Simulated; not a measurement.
# Cd3Tm4, PBE: a self-consistent calculation at fixed positions

Program: an electronic-structure code (development build), plane waves with its own PAW datasets. The cell is a crystal's, with a point defect. It was generated, and needn't be a real material.

## Input

Lengths are in Å, energies in eV and positions fractional. Keys for the starting density, mixing and convergence are left out.

```yaml
crystal:
  lattice:
    - [7.446603, 0.013484, -0.076069]
    - [0.013484, 7.764314, 0.078946]
    - [-0.038034, 0.039473, 3.878009]
  atoms:
    - { symbol: Cd, position: [3.0e-06, 0.004792, 0.994707] }
    - { symbol: Cd, position: [0.0029, 0.512346, 0.019559] }
    - { symbol: Cd, position: [0.502216, 0.507628, 0.998812] }
    - { symbol: Tm, position: [0.264399, 0.241707, 0.502483] }
    - { symbol: Tm, position: [0.248348, 0.747665, 0.490818] }
    - { symbol: Tm, position: [0.752326, 0.248963, 0.515193] }
    - { symbol: Tm, position: [0.756786, 0.756013, 0.505716] }
kpoints:
  mp_grid: { grid: [3, 3, 5], shift: [0.5, 0.0, 0.0] }
magnetization:
  spin_polarized: false
scf:
  occupations: { method: fermi_dirac }
  lower_state_search: "off"
hamiltonian:
  pseudopotentials: { kind: paw }
  xc: pbe
basis:
  ecutwfc: 420
```

## Result

- Free energy: -76410.7898 eV per cell, -10915.8271 eV per atom (its zero depends on the PAW datasets)
- Energy extrapolated to zero smearing: -76410.0222 eV per cell
- Valence electrons: 152
- k-points at the start of the run: 23
- Spin: not polarised

Electrons near each atom are the smooth valence density's integral over a sphere (radii in Å: Cd 1.40, Tm 1.40). The spheres may overlap, only waves up to 11 Å⁻¹ are summed, and the values aren't ionic charges.

| Atom | Electrons |
|---|---|
| Cd 1 | 18.78 |
| Cd 2 | 18.75 |
| Cd 3 | 18.75 |
| Tm 4 | 20.79 |
| Tm 5 | 20.82 |
| Tm 6 | 20.80 |
| Tm 7 | 20.81 |

Long-wave Fourier components of the smooth valence density, as its integral over the cell times exp(-iG·r), in electrons:

| h k l | d, Å | Re | Im |
|---|---|---|---|
| 0 1 0 | 7.763 | -16.9 | 1.80 |
| 1 0 0 | 7.446 | 18.1 | -0.01 |
| 1 1 0 | 5.384 | 17.6 | 2.78 |
| 1 -1 0 | 5.363 | 17.3 | -2.33 |
| 0 2 0 | 3.881 | -24.8 | -6.12 |
| 0 0 1 | 3.877 | -24.5 | 0.32 |
| 2 0 0 | 3.723 | -23.9 | 3.81 |
| 0 1 1 | 3.497 | -13.5 | 3.61 |
| 1 0 -1 | 3.467 | 17.8 | 1.36 |
| 1 2 0 | 3.447 | 11.5 | -1.72 |
| 0 1 -1 | 3.440 | -18.1 | -0.89 |
| 1 -2 0 | 3.437 | 18.2 | 1.40 |
| 1 0 1 | 3.411 | 11.7 | -1.44 |
| 2 1 0 | 3.362 | -13.2 | 2.30 |

This state isn't known to be the ground state.
